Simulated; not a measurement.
# Ba2Ag2Bi2, r2SCAN: a self-consistent calculation at fixed positions

Program: an electronic-structure code (development build), plane waves with its own PAW datasets. The cell is strained, with displaced atoms. It was generated, and needn't be a real material.

## Input

Lengths are in Å, energies in eV and positions fractional. Keys for the starting density, mixing and convergence are left out.

```yaml
crystal:
  lattice:
    - [4.854929, -0.022639, 0.011795]
    - [-2.44707, 4.233854, -0.010205]
    - [0.021777, -0.009184, 8.947975]
  atoms:
    - { symbol: Ba, position: [0.99432, 0.980671, 0.013037] }
    - { symbol: Ba, position: [0.018129, 0.018887, 0.505918] }
    - { symbol: Ag, position: [0.31076, 0.65903, 0.256166] }
    - { symbol: Ag, position: [0.685594, 0.346346, 0.752293] }
    - { symbol: Bi, position: [0.336089, 0.682415, 0.753226] }
    - { symbol: Bi, position: [0.655824, 0.342675, 0.255834] }
kpoints:
  mp_grid: { grid: [4, 4, 2], shift: [0.0, 0.5, 0.5] }
magnetization:
  spin_polarized: false
scf:
  occupations: { method: fermi_dirac }
  lower_state_search: "off"
hamiltonian:
  pseudopotentials: { kind: paw }
  xc: r2scan
basis:
  ecutwfc: 500
```

## Result

- Free energy: -51963.4278 eV per cell, -8660.5713 eV per atom (its zero depends on the PAW datasets)
- Energy extrapolated to zero smearing: -51963.4268 eV per cell
- Valence electrons: 88
- k-points at the start of the run: 16
- Spin: not polarised

Electrons near each atom are the smooth valence density's integral over a sphere (radii in Å: Ba 1.40, Ag 1.40, Bi 1.40). The spheres may overlap, only waves up to 11 Å⁻¹ are summed, and the values aren't ionic charges.

| Atom | Electrons |
|---|---|
| Ba 1 | 7.37 |
| Ba 2 | 7.37 |
| Ag 3 | 18.14 |
| Ag 4 | 18.13 |
| Bi 5 | 13.05 |
| Bi 6 | 13.07 |

Long-wave Fourier components of the smooth valence density, as the integral over the cell of the density times exp(-iG·r), in electrons:

| h k l | d, Å | Re | Im |
|---|---|---|---|
| 0 0 1 | 8.948 | -0.69 | -0.35 |
| 0 0 2 | 4.474 | -41.7 | 1.53 |
| 1 -1 0 | 4.226 | -16.3 | -2.01 |
| 0 1 0 | 4.222 | -16.4 | 1.12 |
| 1 0 0 | 4.192 | -12.3 | -0.85 |
| 1 -1 1 | 3.829 | 7.06 | -1.93 |
| 0 1 -1 | 3.822 | -6.69 | 0.27 |
| 0 1 1 | 3.816 | 7.27 | 1.75 |
| 1 -1 -1 | 3.813 | -6.66 | 0.77 |
| 1 0 1 | 3.801 | -9.92 | 0.86 |
| 1 0 -1 | 3.791 | 10.4 | 1.07 |
| 1 -1 2 | 3.080 | 28.8 | -1.08 |
| 0 1 -2 | 3.074 | 29.3 | 1.20 |
| 0 1 2 | 3.068 | 28.7 | -2.87 |

This state isn't known to be the ground state.
